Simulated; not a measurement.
# Ba4Os2F10, PBE: a self-consistent calculation at fixed positions

Program: an electronic-structure code (development build), plane waves with its own PAW datasets. The cell is a known structure type with other elements put in, then strained and with its atoms displaced. It was generated, and needn't be a real material.

## Input

Lengths are in Å, energies in eV and positions fractional. Keys for the starting density, mixing and convergence are left out.

```yaml
crystal:
  lattice:
    - [-0.166755, 5.876934, 0.036551]
    - [6.494433, -3.128931, -0.001873]
    - [3.372187, -0.141742, -6.686592]
  atoms:
    - { symbol: Ba, position: [0.466103, 0.949747, 0.254856] }
    - { symbol: Ba, position: [0.51949, 0.047892, 0.751241] }
    - { symbol: Ba, position: [0.168956, 0.337362, 0.236063] }
    - { symbol: Ba, position: [0.844786, 0.678853, 0.761035] }
    - { symbol: Os, position: [0.192849, 0.376501, 0.717908] }
    - { symbol: Os, position: [0.813602, 0.626152, 0.279388] }
    - { symbol: F, position: [0.490751, 0.495249, 0.498976] }
    - { symbol: F, position: [0.00188, 0.499991, 0.491751] }
    - { symbol: F, position: [0.052907, 0.112538, 0.670008] }
    - { symbol: F, position: [0.933367, 0.875653, 0.340399] }
    - { symbol: F, position: [0.347375, 0.68354, 0.699301] }
    - { symbol: F, position: [0.672769, 0.329582, 0.303254] }
    - { symbol: F, position: [0.361072, 0.273615, 0.904818] }
    - { symbol: F, position: [0.090099, 0.718446, 0.094838] }
    - { symbol: F, position: [0.623068, 0.715983, 0.092086] }
    - { symbol: F, position: [0.898396, 0.274522, 0.908372] }
kpoints:
  mp_grid: { grid: [4, 3, 3], shift: [0.0, 0.5, 0.0] }
magnetization:
  spin_polarized: false
scf:
  occupations: { method: fermi_dirac, width: 0.1236 }
  lower_state_search: "off"
hamiltonian:
  pseudopotentials: { kind: paw }
  xc: pbe
basis:
  ecutwfc: 420
```

## Result

- Free energy: -54650.9934 eV per cell, -3415.6871 eV per atom (its zero depends on the PAW datasets)
- Energy extrapolated to zero smearing: -54650.8464 eV per cell
- Valence electrons: 142
- k-points at the start of the run: 19
- Spin: not polarised

Electrons near each atom are the smooth valence density's integral over a sphere (radii in Å: Ba 1.40, Os 1.40, F 0.96). The spheres may overlap, only waves up to 11 Å⁻¹ are summed, and the values aren't ionic charges.

| Atom | Electrons |
|---|---|
| Ba 1 | 7.43 |
| Ba 2 | 7.44 |
| Ba 3 | 7.40 |
| Ba 4 | 7.40 |
| Os 5 | 16.13 |
| Os 6 | 16.32 |
| F 7 | 6.77 |
| F 8 | 6.78 |
| F 9 | 6.82 |
| F 10 | 6.83 |
| F 11 | 6.79 |
| F 12 | 6.84 |
| F 13 | 6.87 |
| F 14 | 6.83 |
| F 15 | 6.83 |
| F 16 | 6.78 |

Long-wave Fourier components of the smooth valence density, as its integral over the cell times exp(-iG·r), in electrons:

| h k l | d, Å | Re | Im |
|---|---|---|---|
| 0 0 1 | 6.695 | -6.70 | -0.16 |
| 0 1 1 | 5.825 | 30.5 | 1.82 |
| 0 1 0 | 5.727 | -26.0 | 0.88 |
| 1 -1 0 | 5.324 | 10.7 | -0.05 |
| 1 0 0 | 5.128 | 10.7 | -0.67 |
| 1 -1 -1 | 4.699 | 21.9 | -1.25 |
| 1 0 1 | 4.503 | 22.2 | -0.65 |
| 1 -1 1 | 3.783 | -28.1 | 1.06 |
| 1 0 -1 | 3.743 | -28.1 | 0.83 |
| 0 1 2 | 3.699 | 10.4 | -0.39 |
| 0 1 -1 | 3.624 | -11.5 | -2.11 |
| 1 -2 -1 | 3.532 | -6.03 | -0.15 |
| 0 0 2 | 3.347 | -29.1 | 1.01 |
| 1 1 1 | 3.339 | -6.38 | -0.17 |

This state isn't known to be the ground state.
